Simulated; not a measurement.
# Cs4Si6, r2SCAN: a self-consistent calculation at fixed positions

Program: an electronic-structure code (development build), plane waves with its own PAW datasets. The cell is a known structure type with other elements put in, then strained and with its atoms displaced. It was generated, and needn't be a real material.

## Input

Lengths are in Å, energies in eV and positions fractional. Keys for the starting density, mixing and convergence are left out.

```yaml
crystal:
  lattice:
    - [-4.958134, -0.012114, 4.872241]
    - [4.91997, 0.171771, 4.831918]
    - [0.11921, 7.501528, 4.978944]
  atoms:
    - { symbol: Cs, position: [0.727411, 0.278288, 0.491124] }
    - { symbol: Cs, position: [0.287447, 0.761467, 0.461414] }
    - { symbol: Si, position: [0.101539, 0.13658, 0.134829] }
    - { symbol: Si, position: [0.246058, 0.304472, 0.831574] }
    - { symbol: Si, position: [0.864445, 0.873204, 0.828523] }
    - { symbol: Si, position: [0.786314, 0.72438, 0.12105] }
    - { symbol: Si, position: [0.841856, 0.82695, 0.274471] }
    - { symbol: Si, position: [0.16179, 0.161263, 0.727825] }
    - { symbol: Cs, position: [0.69653, 0.293445, 0.019687] }
    - { symbol: Cs, position: [0.275764, 0.68347, 0.019105] }
kpoints:
  mp_grid: { grid: [3, 3, 3], shift: [0.0, 0.5, 0.5] }
magnetization:
  spin_polarized: false
scf:
  occupations: { method: fermi_dirac }
  lower_state_search: "off"
hamiltonian:
  pseudopotentials: { kind: paw }
  xc: r2scan
basis:
  ecutwfc: 500
```

## Result

- Free energy: -26572.5760 eV per cell, -2657.2576 eV per atom (its zero depends on the PAW datasets)
- Energy extrapolated to zero smearing: -26572.4978 eV per cell
- Valence electrons: 60
- k-points at the start of the run: 14
- Spin: not polarised

Electrons near each atom are the smooth valence density's integral over a sphere (radii in Å: Cs 1.40, Si 1.40). The spheres may overlap, only waves up to 11 Å⁻¹ are summed, and the values aren't ionic charges.

| Atom | Electrons |
|---|---|
| Cs 1 | 6.71 |
| Cs 2 | 6.70 |
| Si 3 | 3.32 |
| Si 4 | 3.87 |
| Si 5 | 3.23 |
| Si 6 | 3.76 |
| Si 7 | 3.71 |
| Si 8 | 3.69 |
| Cs 9 | 6.72 |
| Cs 10 | 6.72 |

Long-wave Fourier components of the smooth valence density, as its integral over the cell times exp(-iG·r), in electrons:

| h k l | d, Å | Re | Im |
|---|---|---|---|
| 0 0 1 | 7.415 | 7.00 | -2.87 |
| 0 1 1 | 6.370 | 4.66 | 0.46 |
| 1 0 0 | 6.299 | 2.82 | 0.26 |
| 1 0 1 | 6.288 | 7.12 | 0.11 |
| 0 1 0 | 6.131 | 0.44 | -0.08 |
| 1 -1 0 | 4.936 | -5.20 | -0.57 |
| 1 1 1 | 4.850 | -2.99 | 0.14 |
| 1 -1 -1 | 4.182 | 6.43 | -2.25 |
| 1 1 2 | 4.123 | 17.1 | -0.71 |
| 0 1 2 | 4.115 | -8.08 | 0.27 |
| 1 -1 1 | 4.040 | 3.99 | 3.78 |
| 1 0 -1 | 4.032 | -2.29 | -0.26 |
| 1 0 2 | 4.024 | -4.94 | 0.05 |
| 1 1 0 | 3.997 | 12.4 | 0.60 |

This state isn't known to be the ground state.
